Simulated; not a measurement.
# Be15, r2SCAN: a self-consistent calculation at fixed positions

Program: an electronic-structure code (development build), plane waves with its own PAW datasets. The cell is a known structure type with other elements put in, then strained and with its atoms displaced. It was generated, and needn't be a real material.

## Input

Lengths are in Å, energies in eV and positions fractional. Keys for the starting density, mixing and convergence are left out.

```yaml
crystal:
  lattice:
    - [4.211864, -0.006888, 0.004005]
    - [-1.921214, 7.122356, 0.003416]
    - [-0.754617, -0.151821, 4.118942]
  atoms:
    - { symbol: Be, position: [0.734192, 0.365255, 0.180586] }
    - { symbol: Be, position: [0.240516, 0.623418, 0.787648] }
    - { symbol: Be, position: [0.034879, 0.008935, 0.996694] }
    - { symbol: Be, position: [0.916971, 0.118505, 0.47874] }
    - { symbol: Be, position: [0.111624, 0.877015, 0.512906] }
    - { symbol: Be, position: [0.837206, 0.406918, 0.678969] }
    - { symbol: Be, position: [0.138485, 0.584287, 0.298748] }
    - { symbol: Be, position: [0.156066, 0.311313, 0.040948] }
    - { symbol: Be, position: [0.840461, 0.667039, 0.964138] }
    - { symbol: Be, position: [0.526444, 0.131442, 0.828091] }
    - { symbol: Be, position: [0.456863, 0.870356, 0.134137] }
    - { symbol: Be, position: [0.428437, 0.119518, 0.349487] }
    - { symbol: Be, position: [0.581729, 0.866435, 0.675147] }
    - { symbol: Be, position: [0.306706, 0.377605, 0.569726] }
    - { symbol: Be, position: [0.692446, 0.640849, 0.426064] }
kpoints:
  mp_grid: { grid: [5, 3, 5], shift: [0.5, 0.5, 0.0] }
magnetization:
  spin_polarized: false
scf:
  occupations: { method: fermi_dirac }
  lower_state_search: "off"
hamiltonian:
  pseudopotentials: { kind: paw }
  xc: r2scan
basis:
  ecutwfc: 500
```

## Result

- Free energy: -1396.8291 eV per cell, -93.1219 eV per atom (its zero depends on the PAW datasets)
- Energy extrapolated to zero smearing: -1396.7967 eV per cell
- Valence electrons: 30
- k-points at the start of the run: 38
- Spin: not polarised

Electrons near each atom are the smooth valence density's integral over a sphere (radii in Å: Be 1.31). The spheres may overlap, only waves up to 11 Å⁻¹ are summed, and the values aren't ionic charges.

| Atom | Electrons |
|---|---|
| Be 1 | 2.37 |
| Be 2 | 2.44 |
| Be 3 | 2.23 |
| Be 4 | 2.22 |
| Be 5 | 2.29 |
| Be 6 | 2.51 |
| Be 7 | 2.57 |
| Be 8 | 2.24 |
| Be 9 | 2.29 |
| Be 10 | 2.26 |
| Be 11 | 2.20 |
| Be 12 | 2.63 |
| Be 13 | 2.53 |
| Be 14 | 2.35 |
| Be 15 | 2.31 |

Long-wave Fourier components of the smooth valence density, as its integral over the cell times exp(-iG·r), in electrons:

| h k l | d, Å | Re | Im |
|---|---|---|---|
| 0 1 0 | 7.114 | -0.16 | -0.09 |
| 0 0 1 | 4.120 | -0.94 | 0.16 |
| 1 0 0 | 3.997 | 0.48 | -0.35 |
| 1 -1 0 | 3.959 | -1.40 | -0.39 |
| 0 1 -1 | 3.623 | 0.49 | -0.05 |
| 0 2 0 | 3.557 | 0.36 | -0.22 |
| 0 1 1 | 3.510 | -0.22 | -0.05 |
| 1 0 -1 | 3.172 | 0.55 | 0.16 |
| 1 1 0 | 3.148 | -1.25 | -0.31 |
| 1 -1 -1 | 3.115 | 0.49 | -0.07 |
| 1 -2 0 | 3.094 | 0.62 | -0.03 |
| 0 2 -1 | 2.742 | 0.12 | 0.03 |
| 1 1 -1 | 2.719 | 0.05 | -0.25 |
| 1 -1 1 | 2.650 | -0.90 | -0.12 |

This state isn't known to be the ground state.
